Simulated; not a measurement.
# Cs2PdC2, r2SCAN: a self-consistent calculation at fixed positions

Program: an electronic-structure code (development build), plane waves with its own PAW datasets. The cell matches entry 1526416 of the Crystallography Open Database, at 0.981 times its volume per atom.

## Input

Lengths are in Å, energies in eV and positions fractional. Keys for the starting density, mixing and convergence are left out.

```yaml
crystal:
  lattice:
    - [5.58796424, 0.0, 0.0]
    - [-2.79398212, 4.83931853, 0.0]
    - [0.0, 0.0, 5.26403004]
  atoms:
    - { symbol: Cs, position: [0.3333, 0.6667, 0.2736] }
    - { symbol: Cs, position: [0.6667, 0.3333, 0.7264] }
    - { symbol: Pd, position: [0.0, 0.0, 0.0] }
    - { symbol: C, position: [0.0, 0.0, 0.3811] }
    - { symbol: C, position: [0.0, 0.0, 0.6189] }
kpoints:
  mp_grid: { grid: [4, 4, 4], shift: [0.0, 0.0, 0.5] }
magnetization:
  spin_polarized: false
scf:
  occupations: { method: fermi_dirac, width: 0.0368 }
  lower_state_search: "off"
hamiltonian:
  pseudopotentials: { kind: paw }
  xc: r2scan
basis:
  ecutwfc: 500
```

## Result

- Free energy: -18861.1953 eV per cell, -3772.2391 eV per atom (its zero depends on the PAW datasets)
- Energy extrapolated to zero smearing: -18861.1953 eV per cell
- Valence electrons: 44
- k-points at the start of the run: 20
- Spin: not polarised

Electrons near each atom are the smooth valence density's integral over a sphere (radii in Å: Cs 1.40, Pd 1.40, C 1.06). The spheres may overlap, only waves up to 11 Å⁻¹ are summed, and the values aren't ionic charges.

| Atom | Electrons |
|---|---|
| Cs 1 | 6.70 |
| Cs 2 | 6.70 |
| Pd 3 | 17.59 |
| C 4 | 4.31 |
| C 5 | 4.31 |

Long-wave Fourier components of the smooth valence density, as its integral over the cell times exp(-iG·r), in electrons:

| h k l | d, Å | Re | Im |
|---|---|---|---|
| 0 0 1 | 5.264 | 8.76 | 0.00 |
| 1 -1 0 | 4.839 | 16.3 | 0.00 |
| 0 1 0 | 4.839 | 16.3 | 0.00 |
| 1 0 0 | 4.839 | 16.3 | 0.00 |
| 1 -1 1 | 3.563 | 16.6 | 0.00 |
| 1 -1 -1 | 3.563 | 2.76 | 0.00 |
| 0 1 1 | 3.563 | 16.6 | 0.00 |
| 0 1 -1 | 3.563 | 2.76 | 0.00 |
| 1 0 1 | 3.563 | 2.76 | 0.00 |
| 1 0 -1 | 3.563 | 16.6 | 0.00 |
| 1 -2 0 | 2.794 | 20.2 | 0.00 |
| 2 -1 0 | 2.794 | 20.2 | 0.00 |
| 1 1 0 | 2.794 | 20.2 | 0.00 |
| 0 0 2 | 2.632 | 6.67 | 0.00 |

This state isn't known to be the ground state.
